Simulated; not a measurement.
# Al2Cu4Mn2Li7, a composed functional: a self-consistent calculation at fixed positions

Program: an electronic-structure code (development build), plane waves with its own PAW datasets. The cell is a stack of two films. It was generated, and needn't be a real material.

## Input

Lengths are in Å, energies in eV and positions fractional. Keys for the starting density, mixing and convergence are left out.

```yaml
crystal:
  lattice:
    - [3.521181, -0.008076, -0.029438]
    - [-1.521658, 3.138429, 0.006936]
    - [-0.179655, -0.038894, 21.394286]
  atoms:
    - { symbol: Al, position: [0.753411, 0.181781, 0.124207] }
    - { symbol: Al, position: [0.148737, 0.830025, 0.330081] }
    - { symbol: Cu, position: [0.109072, 0.878379, 0.180892] }
    - { symbol: Cu, position: [0.458234, 0.498108, 0.367125] }
    - { symbol: Cu, position: [0.44772, 0.525031, 0.081649] }
    - { symbol: Cu, position: [0.74491, 0.15939, 0.276871] }
    - { symbol: Mn, position: [0.067391, 0.832916, 0.026947] }
    - { symbol: Mn, position: [0.410189, 0.486301, 0.228754] }
    - { symbol: Li, position: [0.524451, 0.219296, 0.454367] }
    - { symbol: Li, position: [0.978986, 0.704846, 0.532381] }
    - { symbol: Li, position: [0.568853, 0.267629, 0.62637] }
    - { symbol: Li, position: [0.031193, 0.716807, 0.708664] }
    - { symbol: Li, position: [0.561438, 0.194859, 0.794485] }
    - { symbol: Li, position: [0.034221, 0.699087, 0.876788] }
    - { symbol: Li, position: [0.556026, 0.196107, 0.966736] }
kpoints:
  mp_grid: { grid: [6, 6, 1], shift: [0.5, 0.5, 0.5] }
magnetization:
  spin_polarized: false
scf:
  occupations: { method: fermi_dirac, width: 0.04 }
  lower_state_search: "off"
hamiltonian:
  pseudopotentials: { kind: paw }
  xc: { exchange: r2scan, correlation: pbe }
basis:
  ecutwfc: 500
```

## Result

- Free energy: -36836.1095 eV per cell, -2455.7406 eV per atom (its zero depends on the PAW datasets)
- Energy extrapolated to zero smearing: -36836.0823 eV per cell
- Valence electrons: 133
- k-points at the start of the run: 18
- Spin: not polarised

Electrons near each atom are the smooth valence density's integral over a sphere (radii in Å: Al 1.40, Cu 1.40, Mn 1.40, Li 1.40). The spheres may overlap, only waves up to 11 Å⁻¹ are summed, and the values aren't ionic charges.

| Atom | Electrons |
|---|---|
| Al 1 | 2.78 |
| Al 2 | 2.91 |
| Cu 3 | 19.15 |
| Cu 4 | 18.87 |
| Cu 5 | 19.22 |
| Cu 6 | 19.20 |
| Mn 7 | 14.42 |
| Mn 8 | 14.96 |
| Li 9 | 2.73 |
| Li 10 | 2.46 |
| Li 11 | 2.46 |
| Li 12 | 2.50 |
| Li 13 | 2.50 |
| Li 14 | 2.48 |
| Li 15 | 3.01 |

Long-wave Fourier components of the smooth valence density, as its integral over the cell times exp(-iG·r), in electrons:

| h k l | d, Å | Re | Im |
|---|---|---|---|
| 0 0 1 | 21.392 | 23.1 | -70.6 |
| 0 0 2 | 10.696 | -20.7 | -12.8 |
| 0 0 3 | 7.131 | 12.2 | -2.47 |
| 0 0 4 | 5.348 | 6.48 | -13.4 |
| 0 0 5 | 4.278 | 9.59 | -13.8 |
| 0 0 6 | 3.565 | -5.79 | -25.5 |
| 1 0 0 | 3.165 | -18.0 | -11.5 |
| 1 0 -1 | 3.138 | 16.6 | -28.1 |
| 0 1 0 | 3.135 | -15.6 | 6.42 |
| 1 0 1 | 3.123 | 4.18 | 2.47 |
| 0 1 -1 | 3.103 | 6.72 | 7.40 |
| 0 1 1 | 3.100 | 3.13 | 26.2 |
| 0 0 7 | 3.056 | -18.1 | 0.74 |
| 1 0 -2 | 3.048 | 17.1 | 4.72 |

This state isn't known to be the ground state.
